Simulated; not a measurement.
# ReScSr2O6, r2SCAN +U with spin-orbit coupling: a self-consistent calculation at fixed positions

Program: an electronic-structure code (development build), plane waves with its own PAW datasets. The cell is a known structure type with other elements put in, at an estimated volume. It was generated, and needn't be a real material.

## Input

Lengths are in Å, energies in eV and positions fractional. Keys for the starting density, mixing and convergence are left out.

```yaml
crystal:
  lattice:
    - [0.0, 4.06452115, 4.06452115]
    - [4.06452115, 0.0, 4.06452115]
    - [4.06452115, 4.06452115, 0.0]
  atoms:
    - { symbol: Re, position: [0.0, 0.0, 0.0] }
    - { symbol: Sc, position: [0.5, 0.5, 0.5] }
    - { symbol: Sr, position: [0.25, 0.25, 0.25] }
    - { symbol: Sr, position: [0.75, 0.75, 0.75] }
    - { symbol: O, position: [0.760793329, 0.239206671, 0.239206671] }
    - { symbol: O, position: [0.239206671, 0.760793329, 0.760793329] }
    - { symbol: O, position: [0.239206671, 0.760793329, 0.239206671] }
    - { symbol: O, position: [0.760793329, 0.239206671, 0.760793329] }
    - { symbol: O, position: [0.239206671, 0.239206671, 0.760793329] }
    - { symbol: O, position: [0.760793329, 0.760793329, 0.239206671] }
kpoints:
  mp_grid: { grid: [4, 4, 4], shift: [0.0, 0.0, 0.0] }
magnetization:
  noncollinear: true
  spin_orbit: true
scf:
  occupations: { method: fermi_dirac, width: 0.0708 }
hamiltonian:
  pseudopotentials: { kind: paw_fr }
  xc: r2scan
  hubbard:
    projectors: all-electron-ortho-atomic
    sites: [{ species: Re, l: d, u_eff: 2.97 }]
basis:
  ecutwfc: 500
```

## Result

- Free energy: -23519.2100 eV per cell, -2351.9210 eV per atom (its zero depends on the PAW datasets)
- Energy extrapolated to zero smearing: -23519.1993 eV per cell
- Valence electrons: 82
- k-points at the start of the run: 36 (the crystal's symmetry wasn't imposed)
- Spin: spinor wavefunctions, with every site's spin moment under 0.01 μB

Electrons near each atom are the smooth valence density's integral over a sphere (radii in Å: Re 1.40, Sc 1.40, Sr 1.40, O 0.95). The spheres may overlap, only waves up to 11 Å⁻¹ are summed, and the values aren't ionic charges.

| Atom | Electrons |
|---|---|
| Re 1 | 14.50 |
| Sc 2 | 9.96 |
| Sr 3 | 7.97 |
| Sr 4 | 7.97 |
| O 5 | 5.77 |
| O 6 | 5.77 |
| O 7 | 5.77 |
| O 8 | 5.77 |
| O 9 | 5.77 |
| O 10 | 5.77 |

Eigenvalues of the Hubbard occupation matrices (spin and orbital together):

- Re 1 5d: 0.32 0.32 0.37 0.37 0.39 0.39 0.42 0.42 0.91 0.91

Long-wave Fourier components of the smooth valence density, as the integral over the cell of the density times exp(-iG·r), in electrons:

| h k l | d, Å | Re | Im |
|---|---|---|---|
| 0 0 1 | 4.693 | 5.05 | 0.00 |
| 0 1 0 | 4.693 | 5.05 | 0.00 |
| 1 0 0 | 4.693 | 5.05 | 0.00 |
| 1 1 1 | 4.693 | 5.08 | 0.00 |
| 0 1 1 | 4.064 | 16.2 | 0.00 |
| 1 0 1 | 4.064 | 16.2 | 0.00 |
| 1 1 0 | 4.064 | 16.2 | 0.00 |
| 0 1 -1 | 2.874 | 13.7 | 0.00 |
| 1 0 -1 | 2.874 | 13.7 | 0.00 |
| 1 1 2 | 2.874 | 13.8 | 0.00 |
| 1 2 1 | 2.874 | 13.8 | 0.00 |
| 1 -1 0 | 2.874 | 13.7 | 0.00 |
| 2 1 1 | 2.874 | 13.8 | 0.00 |
| 0 1 2 | 2.451 | 0.61 | 0.00 |

A later search on this cell and these settings reached a state 63 meV per atom lower, so the state above isn't the ground state.
